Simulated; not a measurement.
# Cl8Se8, r2SCAN: a self-consistent calculation at fixed positions

Program: an electronic-structure code (development build), plane waves with its own PAW datasets. The cell is a slab in vacuum. It was generated, and needn't be a real material.

## Input

Lengths are in Å, energies in eV and positions fractional. Keys for the starting density, mixing and convergence are left out.

```yaml
crystal:
  lattice:
    - [7.176088, 0.0, 0.0]
    - [1.079721, 14.954384, 0.0]
    - [0.0, 0.0, 20.22342479]
  atoms:
    - { symbol: Cl, position: [0.626129, 0.086088, 0.49943392] }
    - { symbol: Cl, position: [0.28264, 0.547462, 0.56766034] }
    - { symbol: Cl, position: [0.301966, 0.794357, 0.50233333] }
    - { symbol: Cl, position: [0.652005, 0.329569, 0.43431628] }
    - { symbol: Se, position: [0.359469, 0.054515, 0.54600435] }
    - { symbol: Se, position: [0.550698, 0.578756, 0.51377975] }
    - { symbol: Se, position: [0.575195, 0.822401, 0.45476257] }
    - { symbol: Se, position: [0.37173, 0.305418, 0.48711435] }
    - { symbol: Se, position: [0.178665, 0.008388, 0.46860513] }
    - { symbol: Se, position: [0.742483, 0.463382, 0.55649929] }
    - { symbol: Se, position: [0.743952, 0.868708, 0.53537758] }
    - { symbol: Se, position: [0.185548, 0.418453, 0.44457006] }
    - { symbol: Cl, position: [0.041289, 0.136596, 0.42030468] }
    - { symbol: Cl, position: [0.934871, 0.629436, 0.42738996] }
    - { symbol: Cl, position: [0.887852, 0.742432, 0.57969532] }
    - { symbol: Cl, position: [0.998383, 0.247327, 0.57575837] }
kpoints:
  mp_grid: { grid: [3, 2, 1], shift: [0.5, 0.0, 0.0] }
magnetization:
  spin_polarized: false
scf:
  occupations: { method: fermi_dirac, width: 0.0264 }
  lower_state_search: "off"
hamiltonian:
  pseudopotentials: { kind: paw }
  xc: r2scan
efield:
  axis: 3
  dipole_correction: true
basis:
  ecutwfc: 500
```

## Result

- Free energy: -52492.4226 eV per cell, -3280.7764 eV per atom (its zero depends on the PAW datasets)
- Energy extrapolated to zero smearing: -52492.4058 eV per cell
- Valence electrons: 184
- k-points at the start of the run: 4
- Spin: not polarised

Electrons near each atom are the smooth valence density's integral over a sphere (radii in Å: Cl 1.28, Se 1.40). The spheres may overlap, only waves up to 11 Å⁻¹ are summed, and the values aren't ionic charges.

| Atom | Electrons |
|---|---|
| Cl 1 | 6.18 |
| Cl 2 | 6.11 |
| Cl 3 | 6.16 |
| Cl 4 | 6.10 |
| Se 5 | 15.09 |
| Se 6 | 14.75 |
| Se 7 | 15.06 |
| Se 8 | 14.76 |
| Se 9 | 15.01 |
| Se 10 | 14.70 |
| Se 11 | 15.04 |
| Se 12 | 14.74 |
| Cl 13 | 6.13 |
| Cl 14 | 6.03 |
| Cl 15 | 6.14 |
| Cl 16 | 6.03 |

Long-wave Fourier components of the smooth valence density, as the integral over the cell of the density times exp(-iG·r), in electrons:

| h k l | d, Å | Re | Im |
|---|---|---|---|
| 0 0 1 | 20.223 | -173 | 0.92 |
| 0 1 0 | 14.954 | -2.67 | -0.23 |
| 0 1 1 | 12.024 | -2.62 | -1.58 |
| 0 1 -1 | 12.024 | 5.47 | 1.07 |
| 0 0 2 | 10.112 | 144 | -1.55 |
| 0 1 2 | 8.377 | 8.99 | 3.75 |
| 0 1 -2 | 8.377 | -5.24 | -0.75 |
| 0 2 0 | 7.477 | 18.9 | 17.8 |
| 1 0 0 | 7.157 | -23.6 | -5.42 |
| 0 2 1 | 7.013 | -14.6 | -13.4 |
| 0 2 -1 | 7.013 | -22.8 | -21.7 |
| 1 0 1 | 6.747 | 16.5 | 3.51 |
| 1 0 -1 | 6.747 | 33.6 | 8.11 |
| 0 0 3 | 6.741 | -104 | 1.73 |

This state isn't known to be the ground state.
